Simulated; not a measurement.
# S4Nb2Na2Be3Se3, PBE: a self-consistent calculation at fixed positions

Program: an electronic-structure code (development build), plane waves with its own PAW datasets. The cell is a stack of two films. It was generated, and needn't be a real material.

## Input

Lengths are in Å, energies in eV and positions fractional. Keys for the starting density, mixing and convergence are left out.

```yaml
crystal:
  lattice:
    - [3.315579, 0.04068, -0.087876]
    - [1.693019, 3.105066, 0.039798]
    - [-0.599941, 0.660114, 24.376849]
  atoms:
    - { symbol: S, position: [0.753902, 0.101438, 0.200365] }
    - { symbol: S, position: [0.076325, 0.381918, 0.494185] }
    - { symbol: S, position: [0.707605, 0.068039, 0.325623] }
    - { symbol: S, position: [0.009231, 0.446362, 0.030082] }
    - { symbol: Nb, position: [0.355191, 0.760071, 0.259553] }
    - { symbol: Nb, position: [0.43797, 0.669006, 0.544303] }
    - { symbol: Na, position: [0.25242, 0.801602, 0.105937] }
    - { symbol: Na, position: [0.383709, 0.760967, 0.395259] }
    - { symbol: Be, position: [0.766612, 0.723137, 0.642547] }
    - { symbol: Be, position: [0.056073, 0.967353, 0.775998] }
    - { symbol: Be, position: [0.35897, 0.378522, 0.898692] }
    - { symbol: Se, position: [0.035064, 0.054931, 0.67479] }
    - { symbol: Se, position: [0.338126, 0.396204, 0.802481] }
    - { symbol: Se, position: [0.66724, 0.821034, 0.926675] }
kpoints:
  mp_grid: { grid: [6, 6, 1], shift: [0.5, 0.0, 0.5] }
magnetization:
  spin_polarized: false
scf:
  occupations: { method: fermi_dirac }
  lower_state_search: "off"
hamiltonian:
  pseudopotentials: { kind: paw }
  xc: pbe
basis:
  ecutwfc: 420
```

## Result

- Free energy: -32376.2833 eV per cell, -2312.5917 eV per atom (its zero depends on the PAW datasets)
- Energy extrapolated to zero smearing: -32376.1858 eV per cell
- Valence electrons: 122
- k-points at the start of the run: 18
- Spin: not polarised

Electrons near each atom are the smooth valence density's integral over a sphere (radii in Å: S 1.32, Nb 1.40, Na 1.40, Be 1.31, Se 1.40). The spheres may overlap, only waves up to 11 Å⁻¹ are summed, and the values aren't ionic charges.

| Atom | Electrons |
|---|---|
| S 1 | 5.63 |
| S 2 | 5.75 |
| S 3 | 5.52 |
| S 4 | 5.01 |
| Nb 5 | 11.54 |
| Nb 6 | 11.54 |
| Na 7 | 8.38 |
| Na 8 | 8.43 |
| Be 9 | 2.42 |
| Be 10 | 2.60 |
| Be 11 | 2.71 |
| Se 12 | 15.30 |
| Se 13 | 15.42 |
| Se 14 | 15.30 |

Long-wave Fourier components of the smooth valence density, as its integral over the cell times exp(-iG·r), in electrons:

| h k l | d, Å | Re | Im |
|---|---|---|---|
| 0 0 1 | 24.325 | -1.32 | 8.37 |
| 0 0 2 | 12.162 | -8.02 | 4.36 |
| 0 0 3 | 8.108 | -0.39 | 10.3 |
| 0 0 4 | 6.081 | 3.36 | -0.74 |
| 0 0 5 | 4.865 | -10.2 | 0.53 |
| 0 0 6 | 4.054 | -4.14 | 2.77 |
| 0 0 7 | 3.475 | -23.8 | 36.8 |
| 0 1 0 | 3.081 | 6.35 | 20.5 |
| 0 1 1 | 3.077 | 15.6 | -1.31 |
| 0 0 8 | 3.041 | -19.5 | -26.6 |
| 0 1 -1 | 3.035 | -15.2 | 5.59 |
| 0 1 2 | 3.026 | -11.0 | 5.50 |
| 1 1 0 | 2.949 | 14.8 | -8.06 |
| 0 1 -2 | 2.948 | -2.52 | 22.0 |

This state isn't known to be the ground state.
